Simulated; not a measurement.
# Cu2La2Se2O2, r2SCAN +U with spin-orbit coupling: a self-consistent calculation at fixed positions

Program: an electronic-structure code (development build), plane waves with its own PAW datasets. The cell is strained, with displaced atoms. It was generated, and needn't be a real material.

## Input

Lengths are in Å, energies in eV and positions fractional. Keys for the starting density, mixing and convergence are left out.

```yaml
crystal:
  lattice:
    - [3.994959, -0.058572, -0.04867]
    - [-0.058572, 4.214607, -0.122771]
    - [-0.105277, -0.265564, 8.937782]
  atoms:
    - { symbol: Cu, position: [0.240285, 0.758809, 0.493104], spin: 1, spin_axis: [-0.01177, -0.0297, 0.99949] }
    - { symbol: Cu, position: [0.767074, 0.240599, 0.468688], spin: 1, spin_axis: [-0.01177, -0.0297, 0.99949] }
    - { symbol: La, position: [0.225475, 0.306233, 0.160177] }
    - { symbol: La, position: [0.754626, 0.76352, 0.892076] }
    - { symbol: Se, position: [0.249386, 0.264283, 0.663516] }
    - { symbol: Se, position: [0.760948, 0.765281, 0.293809] }
    - { symbol: O, position: [0.223551, 0.839024, 0.016747] }
    - { symbol: O, position: [0.784104, 0.280233, 0.002912] }
kpoints:
  mp_grid: { grid: [5, 4, 2], shift: [0.5, 0.5, 0.5] }
magnetization:
  noncollinear: true
  spin_orbit: true
scf:
  occupations: { method: methfessel_paxton, width: 0.0157 }
hamiltonian:
  pseudopotentials: { kind: paw_fr }
  xc: r2scan
  hubbard:
    projectors: all-electron-ortho-atomic
    sites: [{ species: Cu, l: d, u_eff: 6.83 }]
basis:
  ecutwfc: 500
```

## Result

- Free energy: -37857.7451 eV per cell, -4732.2181 eV per atom (its zero depends on the PAW datasets)
- Energy extrapolated to zero smearing: -37857.7451 eV per cell
- Valence electrons: 104
- k-points at the start of the run: 40
- Spin: spinor wavefunctions, with every site's spin moment under 0.01 μB

Electrons near each atom are the smooth valence density's integral over a sphere (radii in Å: Cu 1.40, La 1.40, Se 1.40, O 0.95). The spheres may overlap, only waves up to 11 Å⁻¹ are summed, and the values aren't ionic charges.

| Atom | Electrons |
|---|---|
| Cu 1 | 18.35 |
| Cu 2 | 18.38 |
| La 3 | 8.29 |
| La 4 | 8.34 |
| Se 5 | 15.08 |
| Se 6 | 15.21 |
| O 7 | 5.78 |
| O 8 | 5.77 |

Eigenvalues of the Hubbard occupation matrices (spin and orbital together):

- Cu 1 3d: 0.99 0.99 0.99 0.99 0.99 0.99 0.99 0.99 0.99 0.99
- Cu 2 3d: 0.99 0.99 0.99 0.99 0.99 0.99 0.99 0.99 1.00 1.00

Long-wave Fourier components of the smooth valence density, as its integral over the cell times exp(-iG·r), in electrons:

| h k l | d, Å | Re | Im |
|---|---|---|---|
| 0 0 1 | 8.924 | -24.1 | -8.78 |
| 0 0 2 | 4.462 | 23.9 | 2.12 |
| 0 1 0 | 4.208 | 2.14 | -0.37 |
| 1 0 0 | 3.993 | 6.74 | -0.07 |
| 0 1 -1 | 3.896 | -13.1 | 4.27 |
| 0 1 1 | 3.722 | 12.2 | 2.84 |
| 1 0 -1 | 3.679 | -16.8 | 6.58 |
| 1 0 1 | 3.611 | 15.9 | 2.80 |
| 0 1 -2 | 3.156 | 22.2 | -4.40 |
| 1 0 -2 | 3.014 | 31.3 | -3.09 |
| 0 0 3 | 2.975 | -4.59 | -0.53 |
| 0 1 2 | 2.974 | -14.1 | 1.54 |
| 1 -1 0 | 2.940 | -7.90 | 1.22 |
| 1 0 2 | 2.939 | -24.3 | -2.33 |

This state isn't known to be the ground state.
